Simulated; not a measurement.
# ScMn4Al8, PBE: a self-consistent calculation at fixed positions

Program: an electronic-structure code (development build), plane waves with its own PAW datasets. The cell is strained, with displaced atoms. It was generated, and needn't be a real material.

## Input

Lengths are in Å, energies in eV and positions fractional. Keys for the starting density, mixing and convergence are left out.

```yaml
crystal:
  lattice:
    - [0.030437, -0.113941, 4.917285]
    - [4.355236, -4.429233, 2.583738]
    - [4.388025, 4.492459, -2.530994]
  atoms:
    - { symbol: Sc, position: [0.989381, 0.982669, 0.981881] }
    - { symbol: Mn, position: [0.488829, 0.004503, 0.490324] }
    - { symbol: Mn, position: [0.48287, 0.502059, 0.002816] }
    - { symbol: Mn, position: [0.984163, 0.988177, 0.529645] }
    - { symbol: Mn, position: [0.012191, 0.477066, 0.005863] }
    - { symbol: Al, position: [0.52154, 0.778996, 0.802261] }
    - { symbol: Al, position: [0.280855, 0.220682, 0.770166] }
    - { symbol: Al, position: [0.492131, 0.207689, 0.213979] }
    - { symbol: Al, position: [0.737914, 0.782076, 0.218363] }
    - { symbol: Al, position: [0.991517, 0.328713, 0.339883] }
    - { symbol: Al, position: [0.324169, 0.668357, 0.319717] }
    - { symbol: Al, position: [0.988284, 0.652991, 0.682307] }
    - { symbol: Al, position: [0.712822, 0.313829, 0.675348] }
kpoints:
  mp_grid: { grid: [4, 3, 3], shift: [0.5, 0.5, 0.0] }
magnetization:
  spin_polarized: false
scf:
  occupations: { method: fermi_dirac }
  lower_state_search: "off"
hamiltonian:
  pseudopotentials: { kind: paw }
  xc: pbe
basis:
  ecutwfc: 420
```

## Result

- Free energy: -22034.3008 eV per cell, -1694.9462 eV per atom (its zero depends on the PAW datasets)
- Energy extrapolated to zero smearing: -22034.1567 eV per cell
- Valence electrons: 95
- k-points at the start of the run: 18
- Spin: not polarised

Electrons near each atom are the smooth valence density's integral over a sphere (radii in Å: Sc 1.40, Mn 1.40, Al 1.40). The spheres may overlap, only waves up to 11 Å⁻¹ are summed, and the values aren't ionic charges.

| Atom | Electrons |
|---|---|
| Sc 1 | 9.58 |
| Mn 2 | 14.94 |
| Mn 3 | 14.92 |
| Mn 4 | 14.99 |
| Mn 5 | 15.06 |
| Al 6 | 2.46 |
| Al 7 | 2.58 |
| Al 8 | 2.48 |
| Al 9 | 2.50 |
| Al 10 | 2.26 |
| Al 11 | 2.29 |
| Al 12 | 2.37 |
| Al 13 | 2.42 |

Long-wave Fourier components of the smooth valence density, as its integral over the cell times exp(-iG·r), in electrons:

| h k l | d, Å | Re | Im |
|---|---|---|---|
| 0 0 1 | 6.248 | 7.69 | 2.13 |
| 0 1 0 | 6.157 | 7.20 | -0.34 |
| 0 1 -1 | 4.400 | -40.2 | -3.79 |
| 1 1 -1 | 4.376 | 6.77 | -3.49 |
| 0 1 1 | 4.371 | -40.3 | 2.21 |
| 1 1 0 | 4.307 | 5.40 | 3.24 |
| 1 0 -1 | 4.260 | 6.86 | -6.13 |
| 1 0 0 | 4.209 | 6.81 | -0.97 |
| 1 1 -2 | 3.135 | 4.72 | 5.76 |
| 1 2 -1 | 3.129 | 6.59 | -2.70 |
| 0 0 2 | 3.124 | 44.6 | -2.20 |
| 1 2 0 | 3.099 | 5.27 | 5.68 |
| 1 0 -2 | 3.086 | 4.91 | 2.86 |
| 0 2 0 | 3.078 | 44.6 | 4.87 |

This state isn't known to be the ground state.
